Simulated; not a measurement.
# HoSb, PBE: a self-consistent calculation at fixed positions

Program: an electronic-structure code (development build), plane waves with its own PAW datasets. The cell is a known structure type with other elements put in, then strained and with its atoms displaced. It was generated, and needn't be a real material.

## Input

Lengths are in Å, energies in eV and positions fractional. Keys for the starting density, mixing and convergence are left out.

```yaml
crystal:
  lattice:
    - [3.866458, -0.043748, -0.055048]
    - [-0.043748, 3.709989, -0.016921]
    - [-0.055048, -0.016921, 3.76022]
  atoms:
    - { symbol: Ho, position: [0.000858, 0.016401, 0.021185] }
    - { symbol: Sb, position: [0.468509, 0.507666, 0.474385] }
kpoints:
  mp_grid: { grid: [5, 5, 5], shift: [0.0, 0.5, 0.5] }
magnetization:
  spin_polarized: false
scf:
  occupations: { method: fermi_dirac, width: 0.1229 }
  lower_state_search: "off"
hamiltonian:
  pseudopotentials: { kind: paw }
  xc: pbe
basis:
  ecutwfc: 420
```

## Result

- Free energy: -17803.3495 eV per cell, -8901.6748 eV per atom (its zero depends on the PAW datasets)
- Energy extrapolated to zero smearing: -17802.9247 eV per cell
- Valence electrons: 36
- k-points at the start of the run: 63
- Spin: not polarised

Electrons near each atom are the smooth valence density's integral over a sphere (radii in Å: Ho 1.40, Sb 1.40). The spheres may overlap, only waves up to 11 Å⁻¹ are summed, and the values aren't ionic charges.

| Atom | Electrons |
|---|---|
| Ho 1 | 18.97 |
| Sb 2 | 13.21 |

Long-wave Fourier components of the smooth valence density, as its integral over the cell times exp(-iG·r), in electrons:

| h k l | d, Å | Re | Im |
|---|---|---|---|
| 1 0 0 | 3.864 | 5.21 | -2.22 |
| 0 0 1 | 3.759 | 4.96 | -3.78 |
| 0 1 0 | 3.709 | 4.87 | -1.09 |
| 1 0 -1 | 2.735 | 20.8 | 1.92 |
| 1 -1 0 | 2.708 | 20.4 | 3.21 |
| 1 0 1 | 2.656 | 19.7 | 1.06 |
| 0 1 -1 | 2.653 | 20.2 | -1.28 |
| 1 1 0 | 2.645 | 20.1 | -0.16 |
| 0 1 1 | 2.628 | 19.8 | -2.00 |
| 1 -1 -1 | 2.211 | 3.83 | 1.87 |
| 1 1 -1 | 2.191 | 4.07 | 0.33 |
| 1 -1 1 | 2.183 | 4.58 | -2.90 |
| 1 1 1 | 2.137 | 4.02 | -4.35 |
| 2 0 0 | 1.932 | 14.1 | 2.04 |

This state isn't known to be the ground state.
